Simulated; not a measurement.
# GaO2Cu, PBE: a self-consistent calculation at fixed positions

Program: an electronic-structure code (development build), plane waves with its own PAW datasets. The cell is strained, with displaced atoms. It was generated, and needn't be a real material.

## Input

Lengths are in Å, energies in eV and positions fractional. Keys for the starting density, mixing and convergence are left out.

```yaml
crystal:
  lattice:
    - [0.785996, -1.341277, -2.628823]
    - [0.017557, 1.588994, -2.64963]
    - [5.219165, 1.351348, 2.594493]
  atoms:
    - { symbol: Ga, position: [0.49428, 0.524075, 0.507867] }
    - { symbol: O, position: [0.113867, 0.077147, 0.327348] }
    - { symbol: O, position: [0.904334, 0.848464, 0.68232] }
    - { symbol: Cu, position: [0.995516, 0.998396, 0.996399] }
kpoints:
  mp_grid: { grid: [7, 7, 3], shift: [0.0, 0.5, 0.0] }
magnetization:
  spin_polarized: false
scf:
  occupations: { method: fermi_dirac }
  lower_state_search: "off"
hamiltonian:
  pseudopotentials: { kind: paw }
  xc: pbe
basis:
  ecutwfc: 420
```

## Result

- Free energy: -11543.1669 eV per cell, -2885.7917 eV per atom (its zero depends on the PAW datasets)
- Energy extrapolated to zero smearing: -11543.1663 eV per cell
- Valence electrons: 44
- k-points at the start of the run: 74
- Spin: not polarised

Electrons near each atom are the smooth valence density's integral over a sphere (radii in Å: Ga 1.40, O 0.95, Cu 1.40). The spheres may overlap, only waves up to 11 Å⁻¹ are summed, and the values aren't ionic charges.

| Atom | Electrons |
|---|---|
| Ga 1 | 12.69 |
| O 2 | 5.72 |
| O 3 | 5.77 |
| Cu 4 | 18.92 |

Long-wave Fourier components of the smooth valence density, as the integral over the cell of the density times exp(-iG·r), in electrons:

| h k l | d, Å | Re | Im |
|---|---|---|---|
| 0 0 1 | 5.732 | 1.18 | 1.09 |
| 0 0 2 | 2.866 | 17.7 | 0.12 |
| 1 1 -1 | 2.636 | 11.6 | 2.10 |
| 0 1 0 | 2.621 | 11.3 | 2.82 |
| 1 0 0 | 2.593 | 11.6 | -0.28 |
| 1 1 0 | 2.560 | 23.1 | -0.14 |
| 0 1 -1 | 2.530 | 23.4 | -0.45 |
| 1 0 -1 | 2.501 | 22.9 | 0.71 |
| 0 1 1 | 2.260 | 13.6 | -2.43 |
| 1 1 -2 | 2.258 | 13.9 | -1.71 |
| 1 0 1 | 2.245 | 13.7 | 1.09 |
| 1 1 1 | 2.122 | -1.54 | 1.01 |
| 0 1 -2 | 2.095 | -1.45 | -1.87 |
| 1 0 -2 | 2.077 | -1.54 | -1.20 |

This state isn't known to be the ground state.
